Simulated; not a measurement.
# Pr3InEu, a composed functional: a self-consistent calculation at fixed positions

Program: an electronic-structure code (development build), plane waves with its own PAW datasets. The cell is disordered. It was generated, and needn't be a real material.

## Input

Lengths are in Å, energies in eV and positions fractional. Keys for the starting density, mixing and convergence are left out.

```yaml
crystal:
  lattice:
    - [5.42076, -0.408645, -0.610209]
    - [-0.485545, 5.219169, -0.388764]
    - [-0.338429, -0.112691, 5.780072]
  atoms:
    - { symbol: Pr, position: [0.169875, 0.675629, 0.012105] }
    - { symbol: Pr, position: [0.476632, 0.097883, 0.584795] }
    - { symbol: Pr, position: [0.866993, 0.126585, 0.15341] }
    - { symbol: In, position: [0.380239, 0.227765, 0.081335] }
    - { symbol: Eu, position: [0.837228, 0.655111, 0.485447] }
kpoints:
  mp_grid: { grid: [4, 4, 3], shift: [0.5, 0.5, 0.0] }
magnetization:
  spin_polarized: false
scf:
  occupations: { method: fermi_dirac }
  lower_state_search: standard
hamiltonian:
  pseudopotentials: { kind: paw }
  xc: { exchange: r2scan, correlation: pbe }
basis:
  ecutwfc: 500
```

## Result

- Free energy: -35219.4815 eV per cell, -7043.8963 eV per atom (its zero depends on the PAW datasets)
- Energy extrapolated to zero smearing: -35219.0290 eV per cell
- Valence electrons: 69
- k-points at the start of the run: 24
- Spin: not polarised

Electrons near each atom are the smooth valence density's integral over a sphere (radii in Å: Pr 1.40, In 1.40, Eu 1.40). The spheres may overlap, only waves up to 11 Å⁻¹ are summed, and the values aren't ionic charges.

| Atom | Electrons |
|---|---|
| Pr 1 | 10.56 |
| Pr 2 | 10.45 |
| Pr 3 | 10.63 |
| In 4 | 11.91 |
| Eu 5 | 14.81 |

Long-wave Fourier components of the smooth valence density, as its integral over the cell times exp(-iG·r), in electrons:

| h k l | d, Å | Re | Im |
|---|---|---|---|
| 0 0 1 | 5.670 | 2.68 | -10.6 |
| 1 0 0 | 5.309 | 0.89 | 1.66 |
| 0 1 0 | 5.155 | 3.96 | -3.10 |
| 1 0 -1 | 4.291 | -1.30 | -12.9 |
| 1 -1 0 | 4.072 | -3.60 | -16.5 |
| 0 1 -1 | 4.058 | 7.36 | -9.27 |
| 0 1 1 | 3.609 | -2.91 | -10.8 |
| 1 0 1 | 3.561 | 2.66 | -21.6 |
| 1 1 0 | 3.411 | -12.7 | 13.4 |
| 1 -1 -1 | 3.387 | -5.96 | 15.1 |
| 1 -1 1 | 3.233 | 0.39 | 6.26 |
| 1 1 -1 | 3.215 | 14.4 | 11.6 |
| 0 0 2 | 2.835 | 18.3 | -14.3 |
| 1 0 -2 | 2.718 | 4.02 | -6.64 |

This state isn't known to be the ground state.
